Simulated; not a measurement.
# CaAl2Sb2, PBE: a self-consistent calculation at fixed positions

Program: an electronic-structure code (development build), plane waves with its own PAW datasets. The cell is a known structure type with other elements put in, at an estimated volume. It was generated, and needn't be a real material.

## Input

Lengths are in Å, energies in eV and positions fractional. Keys for the starting density, mixing and convergence are left out.

```yaml
crystal:
  lattice:
    - [4.498683, 0.0, 0.0]
    - [-2.249341, 3.895978, 0.0]
    - [0.0, 0.0, 7.731434]
  atoms:
    - { symbol: Ca, position: [0.0, 0.0, 0.0] }
    - { symbol: Al, position: [0.3333, 0.6667, 0.6293] }
    - { symbol: Al, position: [0.6667, 0.3333, 0.3707] }
    - { symbol: Sb, position: [0.3333, 0.6667, 0.26217] }
    - { symbol: Sb, position: [0.6667, 0.3333, 0.73783] }
kpoints:
  mp_grid: { grid: [5, 5, 3], shift: [0.0, 0.0, 0.5] }
magnetization:
  spin_polarized: false
scf:
  occupations: { method: fermi_dirac }
  lower_state_search: "off"
hamiltonian:
  pseudopotentials: { kind: paw }
  xc: pbe
basis:
  ecutwfc: 420
```

## Result

- Free energy: -15861.8495 eV per cell, -3172.3699 eV per atom (its zero depends on the PAW datasets)
- Energy extrapolated to zero smearing: -15861.8070 eV per cell
- Valence electrons: 46
- k-points at the start of the run: 24
- Spin: not polarised

Electrons near each atom are the smooth valence density's integral over a sphere (radii in Å: Ca 1.40, Al 1.40, Sb 1.40). The spheres may overlap, only waves up to 11 Å⁻¹ are summed, and the values aren't ionic charges.

| Atom | Electrons |
|---|---|
| Ca 1 | 8.39 |
| Al 2 | 1.99 |
| Al 3 | 1.99 |
| Sb 4 | 13.25 |
| Sb 5 | 13.25 |

Long-wave Fourier components of the smooth valence density, as its integral over the cell times exp(-iG·r), in electrons:

| h k l | d, Å | Re | Im |
|---|---|---|---|
| 0 0 1 | 7.731 | 3.54 | 0.00 |
| 0 1 0 | 3.896 | -5.10 | 0.00 |
| 1 0 0 | 3.896 | -5.10 | 0.00 |
| 1 -1 0 | 3.896 | -5.11 | 0.00 |
| 0 0 2 | 3.866 | -14.5 | 0.00 |
| 0 1 1 | 3.479 | 23.7 | 0.00 |
| 0 1 -1 | 3.479 | -8.67 | 0.00 |
| 1 0 1 | 3.479 | -8.67 | 0.00 |
| 1 0 -1 | 3.479 | 23.7 | 0.00 |
| 1 -1 1 | 3.479 | 23.7 | 0.00 |
| 1 -1 -1 | 3.479 | -8.66 | 0.00 |
| 0 1 2 | 2.744 | 11.6 | 0.00 |
| 0 1 -2 | 2.744 | 14.9 | 0.00 |
| 1 0 2 | 2.744 | 14.9 | 0.00 |

This state isn't known to be the ground state.
